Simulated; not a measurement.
# Pt2Ti2As2S4, a composed functional: a self-consistent calculation at fixed positions

Program: an electronic-structure code (development build), plane waves with its own PAW datasets. The cell is a known structure type with other elements put in, at an estimated volume. It was generated, and needn't be a real material.

## Input

Lengths are in Å, energies in eV and positions fractional. Keys for the starting density, mixing and convergence are left out.

```yaml
crystal:
  lattice:
    - [3.79406787, 0.0, 0.0]
    - [1.89703393, -8.01845312, 0.0]
    - [0.0, 0.0, -5.91131128]
  atoms:
    - { symbol: Pt, position: [0.233, 0.64, 0.75] }
    - { symbol: Pt, position: [0.873, 0.36, 0.25] }
    - { symbol: Ti, position: [0.506, 0.092, 0.751] }
    - { symbol: Ti, position: [0.598, 0.908, 0.251] }
    - { symbol: As, position: [0.282, 0.54, 0.133] }
    - { symbol: As, position: [0.822, 0.46, 0.633] }
    - { symbol: S, position: [0.466, 0.168, 0.35] }
    - { symbol: S, position: [0.634, 0.832, 0.85] }
    - { symbol: S, position: [0.166, 0.768, 0.35] }
    - { symbol: S, position: [0.934, 0.232, 0.85] }
kpoints:
  mp_grid: { grid: [5, 3, 3], shift: [0.5, 0.0, 0.5] }
magnetization:
  spin_polarized: false
scf:
  occupations: { method: fermi_dirac }
  lower_state_search: "off"
hamiltonian:
  pseudopotentials: { kind: paw }
  xc: { exchange: { slater: 0.63, rpw86: 0.37 }, correlation: lyp }
basis:
  ecutwfc: 420
```

## Result

- Free energy: -42635.9449 eV per cell, -4263.5945 eV per atom (its zero depends on the PAW datasets)
- Energy extrapolated to zero smearing: -42635.7997 eV per cell
- Valence electrons: 114
- k-points at the start of the run: 23
- Spin: not polarised

Electrons near each atom are the smooth valence density's integral over a sphere (radii in Å: Pt 1.40, Ti 1.40, As 1.40, S 1.32). The spheres may overlap, only waves up to 11 Å⁻¹ are summed, and the values aren't ionic charges.

| Atom | Electrons |
|---|---|
| Pt 1 | 17.19 |
| Pt 2 | 17.19 |
| Ti 3 | 11.37 |
| Ti 4 | 11.37 |
| As 5 | 14.40 |
| As 6 | 14.40 |
| S 7 | 5.58 |
| S 8 | 5.58 |
| S 9 | 5.65 |
| S 10 | 5.65 |

Long-wave Fourier components of the smooth valence density, as its integral over the cell times exp(-iG·r), in electrons:

| h k l | d, Å | Re | Im |
|---|---|---|---|
| 0 1 0 | 8.018 | -23.4 | 0.00 |
| 0 1 1 | 4.758 | -6.50 | 3.56 |
| 0 1 -1 | 4.758 | 6.50 | 3.56 |
| 0 2 0 | 4.009 | 11.6 | 0.00 |
| 1 0 0 | 3.692 | -3.27 | 1.03 |
| 1 1 0 | 3.692 | -3.27 | 1.03 |
| 0 2 1 | 3.318 | 26.9 | -4.72 |
| 0 2 -1 | 3.318 | -26.9 | -4.72 |
| 1 0 1 | 3.131 | 0.79 | -10.9 |
| 1 0 -1 | 3.131 | -7.22 | -7.78 |
| 1 1 1 | 3.131 | -0.79 | 10.9 |
| 1 1 -1 | 3.131 | 7.22 | 7.78 |
| 1 2 0 | 3.094 | -39.7 | 13.6 |
| 1 -1 0 | 3.094 | -39.7 | 13.6 |

This state isn't known to be the ground state.
